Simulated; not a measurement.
# V2Cr4O8, PBE +U: a self-consistent calculation at fixed positions

Program: an electronic-structure code (development build), plane waves with its own PAW datasets. The cell is a known structure type with other elements put in, at an estimated volume. It was generated, and needn't be a real material.

## Input

Lengths are in Å, energies in eV and positions fractional. Keys for the starting density, mixing and convergence are left out.

```yaml
crystal:
  lattice:
    - [0.0, 5.71572828, 0.0]
    - [5.71572828, 0.0, 0.0]
    - [2.85786363, 2.85786363, -4.61293809]
  atoms:
    - { symbol: V, position: [0.0, 0.0, 0.0], spin: 2.0 }
    - { symbol: V, position: [0.75, 0.25, 0.5], spin: -2.0 }
    - { symbol: Cr, position: [0.875, 0.625, 0.75], spin: 3.0 }
    - { symbol: Cr, position: [0.375, 0.625, 0.25], spin: -3.0 }
    - { symbol: Cr, position: [0.375, 0.625, 0.75], spin: 3.0 }
    - { symbol: Cr, position: [0.375, 0.125, 0.25], spin: -3.0 }
    - { symbol: O, position: [0.613, 0.386, 0.228], spin: 0.0 }
    - { symbol: O, position: [0.136, 0.409, 0.728], spin: 0.0 }
    - { symbol: O, position: [0.159, 0.386, 0.228], spin: 0.0 }
    - { symbol: O, position: [0.136, 0.863, 0.728], spin: 0.0 }
    - { symbol: O, position: [0.137, 0.864, 0.272], spin: 0.0 }
    - { symbol: O, position: [0.614, 0.387, 0.772], spin: 0.0 }
    - { symbol: O, position: [0.591, 0.864, 0.272], spin: 0.0 }
    - { symbol: O, position: [0.614, 0.841, 0.772], spin: 0.0 }
kpoints:
  mp_grid: { grid: [4, 4, 4], shift: [0.0, 0.0, 0.0] }
magnetization:
  spin_polarized: true
scf:
  occupations: { method: fermi_dirac }
hamiltonian:
  pseudopotentials: { kind: paw }
  xc: pbe
  hubbard:
    projectors: all-electron-ortho-atomic
    sites:
      - { species: Cr, l: d, u_eff: 6.85 }
      - { species: V, l: d, u_eff: 2.45 }
basis:
  ecutwfc: 420
```

## Result

- Free energy: -23863.1544 eV per cell, -1704.5110 eV per atom (its zero depends on the PAW datasets)
- Energy extrapolated to zero smearing: -23863.0913 eV per cell
- Valence electrons: 130
- k-points at the start of the run: 18
- Spin: collinear
- Total spin moment of the cell: about -18.0 μB

Electrons near each atom are the smooth valence density's integral over a sphere (radii in Å: V 1.40, Cr 1.40, O 0.95). The spheres may overlap, only waves up to 11 Å⁻¹ are summed, and the values aren't ionic charges. The spin moments are the program's own, from other spheres that don't overlap.

| Atom | Electrons | Spin moment, μB |
|---|---|---|
| V 1 | 12.36 | -1.81 |
| V 2 | 12.36 | -1.81 |
| Cr 3 | 14.11 | -2.75 |
| Cr 4 | 14.11 | -2.75 |
| Cr 5 | 14.11 | -2.75 |
| Cr 6 | 14.11 | -2.75 |
| O 7 | 5.80 | 0.11 |
| O 8 | 5.80 | 0.11 |
| O 9 | 5.80 | 0.11 |
| O 10 | 5.80 | 0.11 |
| O 11 | 5.80 | 0.11 |
| O 12 | 5.80 | 0.11 |
| O 13 | 5.80 | 0.11 |
| O 14 | 5.80 | 0.11 |

Long-wave Fourier components of the smooth valence density, as its integral over the cell times exp(-iG·r), in electrons:

| h k l | d, Å | Re | Im |
|---|---|---|---|
| 0 1 1 | 4.859 | -9.19 | -9.19 |
| 1 0 1 | 4.859 | -9.19 | 9.19 |
| 0 1 0 | 4.859 | -9.19 | 9.19 |
| 1 0 0 | 4.859 | -9.19 | -9.19 |
| 1 1 0 | 3.040 | 17.4 | 0.00 |
| 1 1 2 | 3.040 | 17.4 | 0.00 |
| 1 -1 1 | 3.040 | 17.4 | 0.00 |
| 1 -1 -1 | 3.040 | 17.4 | 0.00 |
| 0 2 1 | 2.858 | 16.7 | 0.00 |
| 2 0 1 | 2.858 | 16.7 | 0.00 |
| 0 1 2 | 2.708 | 19.3 | -19.3 |
| 1 0 2 | 2.708 | 19.3 | 19.3 |
| 0 1 -1 | 2.708 | 19.3 | 19.3 |
| 1 0 -1 | 2.708 | 19.3 | -19.3 |

This state isn't known to be the ground state.
